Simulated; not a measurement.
# Sr7Ti7O21, r2SCAN: a self-consistent calculation at fixed positions

Program: an electronic-structure code (development build), plane waves with its own PAW datasets. The cell is a slab in vacuum. It was generated, and needn't be a real material.

## Input

Lengths are in Å, energies in eV and positions fractional. Keys for the starting density, mixing and convergence are left out.

```yaml
crystal:
  lattice:
    - [3.828253, 0.0, 0.0]
    - [0.008409, -3.886864, 0.0]
    - [0.0, 0.0, 42.19531315]
  atoms:
    - { symbol: Sr, position: [0.519369, 0.482299, 0.20144417] }
    - { symbol: Sr, position: [0.495698, 0.483345, 0.29265961] }
    - { symbol: Sr, position: [0.491598, 0.493567, 0.38530277] }
    - { symbol: Sr, position: [0.508517, 0.450863, 0.47368192] }
    - { symbol: Sr, position: [0.509756, 0.454466, 0.5680144] }
    - { symbol: Sr, position: [0.511667, 0.429921, 0.65954892] }
    - { symbol: Sr, position: [0.515011, 0.451382, 0.75090234] }
    - { symbol: Ti, position: [0.994329, 0.984739, 0.24692541] }
    - { symbol: Ti, position: [0.008533, 0.997508, 0.33813318] }
    - { symbol: Ti, position: [0.992359, 0.990137, 0.42966866] }
    - { symbol: Ti, position: [0.015633, 0.968271, 0.52259162] }
    - { symbol: Ti, position: [0.01858, 0.956263, 0.61353397] }
    - { symbol: Ti, position: [0.016977, 0.952884, 0.7064253] }
    - { symbol: Ti, position: [0.993374, 0.945671, 0.79855583] }
    - { symbol: O, position: [0.50696, 0.999535, 0.24928164] }
    - { symbol: O, position: [0.491423, 0.999124, 0.34101834] }
    - { symbol: O, position: [0.498982, 0.954988, 0.43034324] }
    - { symbol: O, position: [0.484512, 0.955027, 0.52366002] }
    - { symbol: O, position: [0.509599, 0.949233, 0.61179578] }
    - { symbol: O, position: [0.524368, 0.944361, 0.70428851] }
    - { symbol: O, position: [0.505385, 0.916549, 0.79542058] }
    - { symbol: O, position: [0.011712, 0.008853, 0.20144897] }
    - { symbol: O, position: [0.015047, 0.995631, 0.29207798] }
    - { symbol: O, position: [0.989383, 0.968449, 0.38557778] }
    - { symbol: O, position: [0.01268, 0.975694, 0.47755307] }
    - { symbol: O, position: [0.986506, 0.955691, 0.56695942] }
    - { symbol: O, position: [0.013788, 0.941276, 0.65993508] }
    - { symbol: O, position: [0.010199, 0.940232, 0.75314262] }
    - { symbol: O, position: [0.990428, 0.491905, 0.24828127] }
    - { symbol: O, position: [0.015994, 0.498803, 0.33764545] }
    - { symbol: O, position: [0.009401, 0.479151, 0.43143846] }
    - { symbol: O, position: [0.020426, 0.464685, 0.52170336] }
    - { symbol: O, position: [0.996895, 0.452675, 0.61491282] }
    - { symbol: O, position: [0.999726, 0.437044, 0.7037337] }
    - { symbol: O, position: [0.998363, 0.416197, 0.79829807] }
kpoints:
  mp_grid: { grid: [5, 5, 1], shift: [0.5, 0.0, 0.0] }
magnetization:
  spin_polarized: false
scf:
  occupations: { method: fermi_dirac, width: 0.0482 }
  lower_state_search: "off"
hamiltonian:
  pseudopotentials: { kind: paw }
  xc: r2scan
efield:
  axis: 3
  dipole_correction: true
basis:
  ecutwfc: 500
```

## Result

- Free energy: -54419.1469 eV per cell, -1554.8328 eV per atom (its zero depends on the PAW datasets)
- Energy extrapolated to zero smearing: -54419.1432 eV per cell
- Valence electrons: 280
- k-points at the start of the run: 13
- Spin: not polarised

Electrons near each atom are the smooth valence density's integral over a sphere (radii in Å: Sr 1.40, Ti 1.40, O 0.95). The spheres may overlap, only waves up to 11 Å⁻¹ are summed, and the values aren't ionic charges.

| Atom | Electrons |
|---|---|
| Sr 1 | 8.01 |
| Sr 2 | 8.09 |
| Sr 3 | 8.08 |
| Sr 4 | 8.08 |
| Sr 5 | 8.08 |
| Sr 6 | 8.08 |
| Sr 7 | 8.07 |
| Ti 8 | 12.34 |
| Ti 9 | 12.14 |
| Ti 10 | 12.27 |
| Ti 11 | 12.50 |
| Ti 12 | 12.15 |
| Ti 13 | 12.15 |
| Ti 14 | 11.92 |
| O 15 | 5.82 |
| O 16 | 5.81 |
| O 17 | 5.82 |
| O 18 | 5.82 |
| O 19 | 5.81 |
| O 20 | 5.81 |
| O 21 | 5.76 |
| O 22 | 5.68 |
| O 23 | 5.81 |
| O 24 | 5.81 |
| O 25 | 5.79 |
| O 26 | 5.81 |
| O 27 | 5.78 |
| O 28 | 5.78 |
| O 29 | 5.80 |
| O 30 | 5.79 |
| O 31 | 5.81 |
| O 32 | 5.79 |
| O 33 | 5.79 |
| O 34 | 5.79 |
| O 35 | 5.74 |

Long-wave Fourier components of the smooth valence density, as its integral over the cell times exp(-iG·r), in electrons:

| h k l | d, Å | Re | Im |
|---|---|---|---|
| 0 0 1 | 42.195 | -126 | 2.90 |
| 0 0 2 | 21.098 | -54.0 | 3.19 |
| 0 0 3 | 14.065 | 10.8 | -0.51 |
| 0 0 4 | 10.549 | 34.2 | -4.50 |
| 0 0 5 | 8.439 | 17.9 | -3.88 |
| 0 0 6 | 7.033 | -12.0 | 3.05 |
| 0 0 7 | 6.028 | -18.9 | 8.54 |
| 0 0 8 | 5.274 | -9.63 | 1.86 |
| 0 0 9 | 4.688 | 11.8 | -9.17 |
| 0 0 10 | 4.220 | 16.2 | -26.5 |
| 0 1 0 | 3.887 | 52.1 | 8.69 |
| 0 1 1 | 3.870 | -29.5 | -0.81 |
| 0 1 -1 | 3.870 | -17.8 | -6.97 |
| 0 0 11 | 3.836 | 1.24 | 52.9 |

This state isn't known to be the ground state.
